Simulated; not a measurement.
# I6FeNb, PBE: a self-consistent calculation at fixed positions

Program: an electronic-structure code (development build), plane waves with its own PAW datasets. The cell is a known structure type with other elements put in, at an estimated volume. It was generated, and needn't be a real material.

## Input

Lengths are in Å, energies in eV and positions fractional. Keys for the starting density, mixing and convergence are left out.

```yaml
crystal:
  lattice:
    - [7.846951, 0.0, 0.0]
    - [-3.923476, 6.795667, 0.0]
    - [-3.923476, 2.265222, 6.790919]
  atoms:
    - { symbol: I, position: [0.3454, 0.2543, 0.2598] }
    - { symbol: I, position: [0.7457, 0.8313, 0.2598] }
    - { symbol: I, position: [0.1687, 0.6546, 0.2598] }
    - { symbol: I, position: [0.6546, 0.7457, 0.7402] }
    - { symbol: I, position: [0.2543, 0.1687, 0.7402] }
    - { symbol: I, position: [0.8313, 0.3454, 0.7402] }
    - { symbol: Fe, position: [0.0, 0.0, 0.0] }
    - { symbol: Nb, position: [0.5, 0.5, 0.5] }
kpoints:
  mp_grid: { grid: [3, 3, 3], shift: [0.0, 0.0, 0.0] }
magnetization:
  spin_polarized: false
scf:
  occupations: { method: fermi_dirac }
  lower_state_search: "off"
hamiltonian:
  pseudopotentials: { kind: paw }
  xc: pbe
basis:
  ecutwfc: 420
```

## Result

- Free energy: -54109.7491 eV per cell, -6763.7186 eV per atom (its zero depends on the PAW datasets)
- Energy extrapolated to zero smearing: -54109.5385 eV per cell
- Valence electrons: 131
- k-points at the start of the run: 6
- Spin: not polarised

Electrons near each atom are the smooth valence density's integral over a sphere (radii in Å: I 1.40, Fe 1.40, Nb 1.40). The spheres may overlap, only waves up to 11 Å⁻¹ are summed, and the values aren't ionic charges.

| Atom | Electrons |
|---|---|
| I 1 | 15.06 |
| I 2 | 15.06 |
| I 3 | 15.06 |
| I 4 | 15.06 |
| I 5 | 15.06 |
| I 6 | 15.06 |
| Fe 7 | 14.92 |
| Nb 8 | 11.02 |

Long-wave Fourier components of the smooth valence density, as its integral over the cell times exp(-iG·r), in electrons:

| h k l | d, Å | Re | Im |
|---|---|---|---|
| 0 0 1 | 6.791 | -1.93 | 0.00 |
| 0 1 0 | 6.447 | 0.65 | 0.00 |
| 1 0 0 | 6.447 | 0.65 | 0.00 |
| 1 -1 -1 | 6.447 | 0.65 | 0.00 |
| 0 1 1 | 5.653 | 44.7 | 0.00 |
| 1 0 -1 | 5.653 | 44.7 | 0.00 |
| 1 -1 0 | 5.653 | 44.7 | 0.00 |
| 0 1 -1 | 4.076 | 4.33 | 0.00 |
| 1 0 1 | 4.076 | 4.33 | 0.00 |
| 1 -1 -2 | 4.076 | 4.33 | 0.00 |
| 1 1 0 | 3.924 | -9.34 | 0.00 |
| 1 -2 -1 | 3.924 | -9.34 | 0.00 |
| 2 -1 -1 | 3.924 | -9.34 | 0.00 |
| 0 1 2 | 3.494 | 4.93 | 0.00 |

This state isn't known to be the ground state.
